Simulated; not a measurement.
# NpSn3, a composed functional: a self-consistent calculation at fixed positions

Program: an electronic-structure code (development build), plane waves with its own PAW datasets. The cell matches entry 1522518 of the Crystallography Open Database, at 1.038 times its volume per atom.

## Input

Lengths are in Å, energies in eV and positions fractional. Keys for the starting density, mixing and convergence are left out.

```yaml
crystal:
  lattice:
    - [4.68487, 0.0, 0.0]
    - [0.0, 4.68487, 0.0]
    - [0.0, 0.0, 4.68487]
  atoms:
    - { symbol: Np, position: [0.0, 0.0, 0.0] }
    - { symbol: Sn, position: [0.0, 0.5, 0.5] }
    - { symbol: Sn, position: [0.5, 0.0, 0.5] }
    - { symbol: Sn, position: [0.5, 0.5, 0.0] }
kpoints:
  mp_grid: { grid: [4, 4, 4], shift: [0.0, 0.0, 0.0] }
magnetization:
  spin_polarized: false
scf:
  occupations: { method: methfessel_paxton, width: 0.0272 }
  lower_state_search: "off"
hamiltonian:
  pseudopotentials: { kind: paw }
  xc: { exchange: { rpw86: 0.83, slater: 0.17 }, correlation: lda }
basis:
  ecutwfc: 420
```

## Result

- Free energy: -32937.1750 eV per cell, -8234.2938 eV per atom (its zero depends on the PAW datasets)
- Energy extrapolated to zero smearing: -32937.1750 eV per cell
- Valence electrons: 57
- k-points at the start of the run: 10
- Spin: not polarised

Electrons near each atom are the smooth valence density's integral over a sphere (radii in Å: Np 1.40, Sn 1.40). The spheres may overlap, only waves up to 11 Å⁻¹ are summed, and the values aren't ionic charges.

| Atom | Electrons |
|---|---|
| Np 1 | 12.09 |
| Sn 2 | 12.33 |
| Sn 3 | 12.33 |
| Sn 4 | 12.33 |

Long-wave Fourier components of the smooth valence density, as the integral over the cell of the density times exp(-iG·r), in electrons:

| h k l | d, Å | Re | Im |
|---|---|---|---|
| 0 0 1 | 4.685 | -0.57 | 0.00 |
| 0 1 0 | 4.685 | -0.57 | 0.00 |
| 1 0 0 | 4.685 | -0.57 | 0.00 |
| 0 1 1 | 3.313 | -1.53 | 0.00 |
| 0 1 -1 | 3.313 | -1.53 | 0.00 |
| 1 0 1 | 3.313 | -1.53 | 0.00 |
| 1 0 -1 | 3.313 | -1.53 | 0.00 |
| 1 1 0 | 3.313 | -1.53 | 0.00 |
| 1 -1 0 | 3.313 | -1.53 | 0.00 |
| 1 1 1 | 2.705 | 27.8 | 0.00 |
| 1 1 -1 | 2.705 | 27.8 | 0.00 |
| 1 -1 1 | 2.705 | 27.8 | 0.00 |
| 1 -1 -1 | 2.705 | 27.8 | 0.00 |
| 0 0 2 | 2.342 | 23.3 | 0.00 |

This state isn't known to be the ground state.
